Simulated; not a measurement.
# CaKNa2F6, a composed functional: a self-consistent calculation at fixed positions

Program: an electronic-structure code (development build), plane waves with its own PAW datasets. The cell is a known structure type with other elements put in, at an estimated volume. It was generated, and needn't be a real material.

## Input

Lengths are in Å, energies in eV and positions fractional. Keys for the starting density, mixing and convergence are left out.

```yaml
crystal:
  lattice:
    - [0.0, 4.219473, 4.219473]
    - [4.219473, 0.0, 4.219473]
    - [4.219473, 4.219473, 0.0]
  atoms:
    - { symbol: Ca, position: [0.0, 0.0, 0.0] }
    - { symbol: K, position: [0.5, 0.5, 0.5] }
    - { symbol: Na, position: [0.25, 0.25, 0.25] }
    - { symbol: Na, position: [0.75, 0.75, 0.75] }
    - { symbol: F, position: [0.773, 0.227, 0.227] }
    - { symbol: F, position: [0.227, 0.773, 0.227] }
    - { symbol: F, position: [0.227, 0.773, 0.773] }
    - { symbol: F, position: [0.773, 0.227, 0.773] }
    - { symbol: F, position: [0.227, 0.227, 0.773] }
    - { symbol: F, position: [0.773, 0.773, 0.227] }
kpoints:
  mp_grid: { grid: [2, 2, 2], shift: [0, 0, 0] }
magnetization:
  spin_polarized: false
scf:
  occupations: { method: fermi_dirac }
hamiltonian:
  pseudopotentials: { kind: paw }
  xc:
    exchange: pbe
    correlation: pbe
    exx: { coeff: 0.126, omega: 0.106 }
basis:
  ecutwfc: 420
```

## Result

The hybrid ran on the mesh above. Its free energy and density were then corrected to a 4×4×4 mesh, by adding the change that a PBE run showed between the two meshes.

- Free energy: -11182.6926 eV per cell, -1118.2693 eV per atom (its zero depends on the PAW datasets)
- Valence electrons: 79
- k-points at the start of the run: 3
- Spin: not polarised

Electrons near each atom are the smooth valence density's integral over a sphere (radii in Å: Ca 1.40, K 1.40, Na 1.40, F 0.96). The spheres may overlap, only waves up to 11 Å⁻¹ are summed, and the values aren't ionic charges.

| Atom | Electrons |
|---|---|
| Ca 1 | 10.38 |
| K 2 | 8.14 |
| Na 3 | 8.05 |
| Na 4 | 8.05 |
| F 5 | 6.73 |
| F 6 | 6.73 |
| F 7 | 6.73 |
| F 8 | 6.73 |
| F 9 | 6.73 |
| F 10 | 6.73 |

Long-wave Fourier components of the smooth valence density, as its integral over the cell times exp(-iG·r), in electrons:

| h k l | d, Å | Re | Im |
|---|---|---|---|
| 0 0 1 | 4.872 | 6.36 | 0.00 |
| 0 1 0 | 4.872 | 6.36 | 0.00 |
| 1 0 0 | 4.872 | 6.36 | 0.00 |
| 1 1 1 | 4.872 | 6.36 | 0.00 |
| 0 1 1 | 4.220 | 12.1 | 0.00 |
| 1 0 1 | 4.220 | 12.1 | 0.00 |
| 1 1 0 | 4.220 | 12.1 | 0.00 |
| 0 1 -1 | 2.984 | 13.9 | 0.00 |
| 1 0 -1 | 2.984 | 13.9 | 0.00 |
| 1 1 2 | 2.984 | 13.9 | 0.00 |
| 1 2 1 | 2.984 | 13.9 | 0.00 |
| 1 -1 0 | 2.984 | 13.9 | 0.00 |
| 2 1 1 | 2.984 | 13.9 | 0.00 |
| 0 1 2 | 2.544 | -0.68 | 0.00 |

This state isn't known to be the ground state.
